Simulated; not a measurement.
# Ba3V2O8, r2SCAN: a self-consistent calculation at fixed positions

Program: an electronic-structure code (development build), plane waves with its own PAW datasets. The cell matches entry 9017482 of the Crystallography Open Database, at 1.049 times its volume per atom.

## Input

Lengths are in Å, energies in eV and positions fractional. Keys for the starting density, mixing and convergence are left out.

```yaml
crystal:
  lattice:
    - [2.93725446, 1.69582483, 7.21085783]
    - [-2.93725446, 1.69582483, 7.21085783]
    - [0.0, -3.39164967, 7.21085783]
  atoms:
    - { symbol: Ba, position: [0.0, 0.0, 0.0] }
    - { symbol: Ba, position: [0.7948, 0.7948, 0.7948] }
    - { symbol: Ba, position: [0.2052, 0.2052, 0.2052] }
    - { symbol: V, position: [0.5927, 0.5927, 0.5927] }
    - { symbol: V, position: [0.4073, 0.4073, 0.4073] }
    - { symbol: O, position: [0.6682, 0.6682, 0.6682] }
    - { symbol: O, position: [0.3318, 0.3318, 0.3318] }
    - { symbol: O, position: [0.723, 0.2536, 0.723] }
    - { symbol: O, position: [0.723, 0.723, 0.2536] }
    - { symbol: O, position: [0.2536, 0.723, 0.723] }
    - { symbol: O, position: [0.277, 0.7464, 0.277] }
    - { symbol: O, position: [0.7464, 0.277, 0.277] }
    - { symbol: O, position: [0.277, 0.277, 0.7464] }
kpoints:
  mp_grid: { grid: [4, 4, 4], shift: [0.5, 0.5, 0.5] }
magnetization:
  spin_polarized: false
scf:
  occupations: { method: fermi_dirac, width: 0.0403 }
  lower_state_search: "off"
hamiltonian:
  pseudopotentials: { kind: paw }
  xc: r2scan
basis:
  ecutwfc: 500
```

## Result

- Free energy: -28295.8350 eV per cell, -2176.6027 eV per atom (its zero depends on the PAW datasets)
- Energy extrapolated to zero smearing: -28295.8350 eV per cell
- Valence electrons: 104
- k-points at the start of the run: 10
- Spin: not polarised

Electrons near each atom are the smooth valence density's integral over a sphere (radii in Å: Ba 1.40, V 1.40, O 0.95). The spheres may overlap, only waves up to 11 Å⁻¹ are summed, and the values aren't ionic charges.

| Atom | Electrons |
|---|---|
| Ba 1 | 7.31 |
| Ba 2 | 7.32 |
| Ba 3 | 7.32 |
| V 4 | 15.42 |
| V 5 | 15.42 |
| O 6 | 5.78 |
| O 7 | 5.78 |
| O 8 | 5.76 |
| O 9 | 5.76 |
| O 10 | 5.76 |
| O 11 | 5.76 |
| O 12 | 5.76 |
| O 13 | 5.76 |

Long-wave Fourier components of the smooth valence density, as its integral over the cell times exp(-iG·r), in electrons:

| h k l | d, Å | Re | Im |
|---|---|---|---|
| 1 1 1 | 7.211 | 0.93 | 0.00 |
| 0 1 0 | 4.952 | -17.2 | 0.00 |
| 1 0 0 | 4.952 | -17.2 | 0.00 |
| 0 0 1 | 4.952 | -17.2 | 0.00 |
| 1 1 0 | 4.604 | 9.70 | 0.00 |
| 0 1 1 | 4.604 | 9.70 | 0.00 |
| 1 0 1 | 4.604 | 9.70 | 0.00 |
| 1 2 1 | 3.706 | -16.9 | 0.00 |
| 2 1 1 | 3.706 | -16.9 | 0.00 |
| 1 1 2 | 3.706 | -16.9 | 0.00 |
| 2 2 2 | 3.605 | -25.8 | 0.00 |
| 2 2 1 | 3.296 | 20.8 | 0.00 |
| 2 1 2 | 3.296 | 20.8 | 0.00 |
| 1 2 2 | 3.296 | 20.8 | 0.00 |

This state isn't known to be the ground state.
